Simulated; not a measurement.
# CsP3Zn4, revPBE: a self-consistent calculation at fixed positions

Program: an electronic-structure code (development build), plane waves with its own PAW datasets. The cell is strained, with displaced atoms. It was generated, and needn't be a real material.

## Input

Lengths are in Å, energies in eV and positions fractional. Keys for the starting density, mixing and convergence are left out.

```yaml
crystal:
  lattice:
    - [3.987064, -0.032524, 0.01876]
    - [-0.032524, 4.017629, -0.040585]
    - [0.047448, -0.102649, 10.236381]
  atoms:
    - { symbol: Cs, position: [0.009479, 0.985357, 0.50533] }
    - { symbol: P, position: [0.463101, 0.501774, 0.279596] }
    - { symbol: P, position: [0.508571, 0.475468, 0.717997] }
    - { symbol: P, position: [0.013675, 0.008762, 0.999517] }
    - { symbol: Zn, position: [0.001611, 0.515995, 0.151456] }
    - { symbol: Zn, position: [0.510982, 0.015788, 0.156042] }
    - { symbol: Zn, position: [0.013691, 0.502068, 0.850414] }
    - { symbol: Zn, position: [0.496367, 0.028173, 0.838006] }
kpoints:
  mp_grid: { grid: [5, 5, 2], shift: [0.0, 0.0, 0.5] }
magnetization:
  spin_polarized: false
scf:
  occupations: { method: fermi_dirac, width: 0.056 }
  lower_state_search: "off"
hamiltonian:
  pseudopotentials: { kind: paw }
  xc: revpbe
basis:
  ecutwfc: 420
```

## Result

- Free energy: -21245.2232 eV per cell, -2655.6529 eV per atom (its zero depends on the PAW datasets)
- Energy extrapolated to zero smearing: -21245.2226 eV per cell
- Valence electrons: 72
- k-points at the start of the run: 25
- Spin: not polarised

Electrons near each atom are the smooth valence density's integral over a sphere (radii in Å: Cs 1.40, P 1.39, Zn 1.40). The spheres may overlap, only waves up to 11 Å⁻¹ are summed, and the values aren't ionic charges.

| Atom | Electrons |
|---|---|
| Cs 1 | 6.69 |
| P 2 | 4.66 |
| P 3 | 4.71 |
| P 4 | 4.72 |
| Zn 5 | 11.41 |
| Zn 6 | 11.39 |
| Zn 7 | 11.40 |
| Zn 8 | 11.45 |

Long-wave Fourier components of the smooth valence density, as its integral over the cell times exp(-iG·r), in electrons:

| h k l | d, Å | Re | Im |
|---|---|---|---|
| 0 0 1 | 10.235 | 20.8 | 0.42 |
| 0 0 2 | 5.117 | -12.4 | -0.72 |
| 0 1 0 | 4.017 | 1.48 | -1.72 |
| 1 0 0 | 3.986 | 1.66 | -1.53 |
| 0 1 -1 | 3.765 | -3.22 | -1.55 |
| 1 0 1 | 3.726 | 0.76 | -0.37 |
| 0 1 1 | 3.714 | 0.27 | -0.91 |
| 1 0 -1 | 3.703 | -0.32 | 0.02 |
| 0 0 3 | 3.412 | -33.7 | -0.24 |
| 0 1 -2 | 3.191 | 6.42 | 1.80 |
| 1 0 2 | 3.159 | 12.3 | 0.25 |
| 1 0 -2 | 3.131 | 9.03 | -0.08 |
| 0 1 2 | 3.129 | 8.41 | 0.54 |
| 1 -1 0 | 2.853 | -25.0 | -2.43 |

This state isn't known to be the ground state.
